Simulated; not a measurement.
# Tl3Gd3Pd3, PBE: a self-consistent calculation at fixed positions

Program: an electronic-structure code (development build), plane waves with its own PAW datasets. The cell is a known structure type with other elements put in, then strained and with its atoms displaced. It was generated, and needn't be a real material.

## Input

Lengths are in Å, energies in eV and positions fractional. Keys for the starting density, mixing and convergence are left out.

```yaml
crystal:
  lattice:
    - [7.904713, 0.095309, 0.099718]
    - [-3.869816, 6.962779, -0.076279]
    - [0.047806, -0.014626, 3.959217]
  atoms:
    - { symbol: Tl, position: [0.246324, 0.995587, 0.999956] }
    - { symbol: Tl, position: [0.743981, 0.744194, 0.022519] }
    - { symbol: Tl, position: [0.98873, 0.2413, 0.985494] }
    - { symbol: Gd, position: [0.571385, 0.988723, 0.46882] }
    - { symbol: Gd, position: [0.429365, 0.429143, 0.535537] }
    - { symbol: Gd, position: [0.992439, 0.575325, 0.50044] }
    - { symbol: Pd, position: [0.325124, 0.667845, 0.028144] }
    - { symbol: Pd, position: [0.684518, 0.355702, 0.98858] }
    - { symbol: Pd, position: [0.988191, 0.982798, 0.480085] }
kpoints:
  mp_grid: { grid: [3, 3, 5], shift: [0.5, 0.0, 0.0] }
magnetization:
  spin_polarized: false
scf:
  occupations: { method: fermi_dirac, width: 0.0185 }
  lower_state_search: "off"
hamiltonian:
  pseudopotentials: { kind: paw }
  xc: pbe
basis:
  ecutwfc: 420
```

## Result

- Free energy: -83230.8264 eV per cell, -9247.8696 eV per atom (its zero depends on the PAW datasets)
- Energy extrapolated to zero smearing: -83230.8074 eV per cell
- Valence electrons: 147
- k-points at the start of the run: 23
- Spin: not polarised

Electrons near each atom are the smooth valence density's integral over a sphere (radii in Å: Tl 1.40, Gd 1.40, Pd 1.40). The spheres may overlap, only waves up to 11 Å⁻¹ are summed, and the values aren't ionic charges.

| Atom | Electrons |
|---|---|
| Tl 1 | 11.37 |
| Tl 2 | 11.42 |
| Tl 3 | 11.35 |
| Gd 4 | 15.79 |
| Gd 5 | 15.80 |
| Gd 6 | 15.82 |
| Pd 7 | 17.25 |
| Pd 8 | 17.26 |
| Pd 9 | 17.32 |

Long-wave Fourier components of the smooth valence density, as its integral over the cell times exp(-iG·r), in electrons:

| h k l | d, Å | Re | Im |
|---|---|---|---|
| 0 1 0 | 7.009 | -3.00 | 5.02 |
| 1 0 0 | 6.955 | 0.73 | 3.29 |
| 1 -1 0 | 6.814 | -0.99 | -1.33 |
| 1 1 0 | 4.065 | 18.5 | 1.22 |
| 1 -2 0 | 3.980 | 16.8 | 7.31 |
| 0 0 1 | 3.958 | 2.43 | -3.27 |
| 2 -1 0 | 3.951 | 16.6 | -4.44 |
| 0 2 0 | 3.504 | 21.1 | 4.50 |
| 2 0 0 | 3.477 | 14.9 | 4.13 |
| 1 0 1 | 3.467 | -6.63 | -1.09 |
| 1 -1 1 | 3.461 | -6.44 | 2.47 |
| 0 1 -1 | 3.458 | -15.7 | 4.10 |
| 0 1 1 | 3.435 | -3.64 | -7.15 |
| 1 0 -1 | 3.414 | -7.40 | -0.18 |

This state isn't known to be the ground state.
